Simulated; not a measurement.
# ZrCs2Cl6, revPBE: a self-consistent calculation at fixed positions

Program: an electronic-structure code (development build), plane waves with its own PAW datasets. The cell matches entry 1010196 of the Crystallography Open Database, at 0.980 times its volume per atom.

## Input

Lengths are in Å, energies in eV and positions fractional. Keys for the starting density, mixing and convergence are left out.

```yaml
crystal:
  lattice:
    - [0.0, 5.167842, 5.167842]
    - [5.167842, 0.0, 5.167842]
    - [5.167842, 5.167842, 0.0]
  atoms:
    - { symbol: Zr, position: [0.0, 0.0, 0.0] }
    - { symbol: Cs, position: [0.25, 0.25, 0.25] }
    - { symbol: Cs, position: [0.75, 0.75, 0.75] }
    - { symbol: Cl, position: [0.765, 0.235, 0.235] }
    - { symbol: Cl, position: [0.235, 0.765, 0.235] }
    - { symbol: Cl, position: [0.235, 0.765, 0.765] }
    - { symbol: Cl, position: [0.765, 0.235, 0.765] }
    - { symbol: Cl, position: [0.235, 0.235, 0.765] }
    - { symbol: Cl, position: [0.765, 0.765, 0.235] }
kpoints:
  mp_grid: { grid: [3, 3, 3], shift: [0.0, 0.0, 0.0] }
magnetization:
  spin_polarized: false
scf:
  occupations: { method: fermi_dirac }
  lower_state_search: "off"
hamiltonian:
  pseudopotentials: { kind: paw }
  xc: revpbe
basis:
  ecutwfc: 420
```

## Result

- Free energy: -22054.9073 eV per cell, -2450.5453 eV per atom (its zero depends on the PAW datasets)
- Energy extrapolated to zero smearing: -22054.9073 eV per cell
- Valence electrons: 72
- k-points at the start of the run: 4
- Spin: not polarised

Electrons near each atom are the smooth valence density's integral over a sphere (radii in Å: Zr 1.40, Cs 1.40, Cl 1.28). The spheres may overlap, only waves up to 11 Å⁻¹ are summed, and the values aren't ionic charges.

| Atom | Electrons |
|---|---|
| Zr 1 | 10.12 |
| Cs 2 | 6.70 |
| Cs 3 | 6.70 |
| Cl 4 | 6.28 |
| Cl 5 | 6.28 |
| Cl 6 | 6.28 |
| Cl 7 | 6.28 |
| Cl 8 | 6.28 |
| Cl 9 | 6.28 |

Long-wave Fourier components of the smooth valence density, as its integral over the cell times exp(-iG·r), in electrons:

| h k l | d, Å | Re | Im |
|---|---|---|---|
| 0 1 0 | 5.967 | 12.9 | 0.00 |
| 1 0 0 | 5.967 | 12.9 | 0.00 |
| 1 1 1 | 5.967 | 12.9 | 0.00 |
| 0 0 1 | 5.967 | 12.9 | 0.00 |
| 0 1 1 | 5.168 | 8.52 | 0.00 |
| 1 0 1 | 5.168 | 8.52 | 0.00 |
| 1 1 0 | 5.168 | 8.52 | 0.00 |
| 0 1 -1 | 3.654 | 6.80 | 0.00 |
| 1 0 -1 | 3.654 | 6.80 | 0.00 |
| 1 1 2 | 3.654 | 6.80 | 0.00 |
| 1 2 1 | 3.654 | 6.80 | 0.00 |
| 1 -1 0 | 3.654 | 6.80 | 0.00 |
| 2 1 1 | 3.654 | 6.80 | 0.00 |
| 0 1 2 | 3.116 | 5.33 | 0.00 |

This state isn't known to be the ground state.
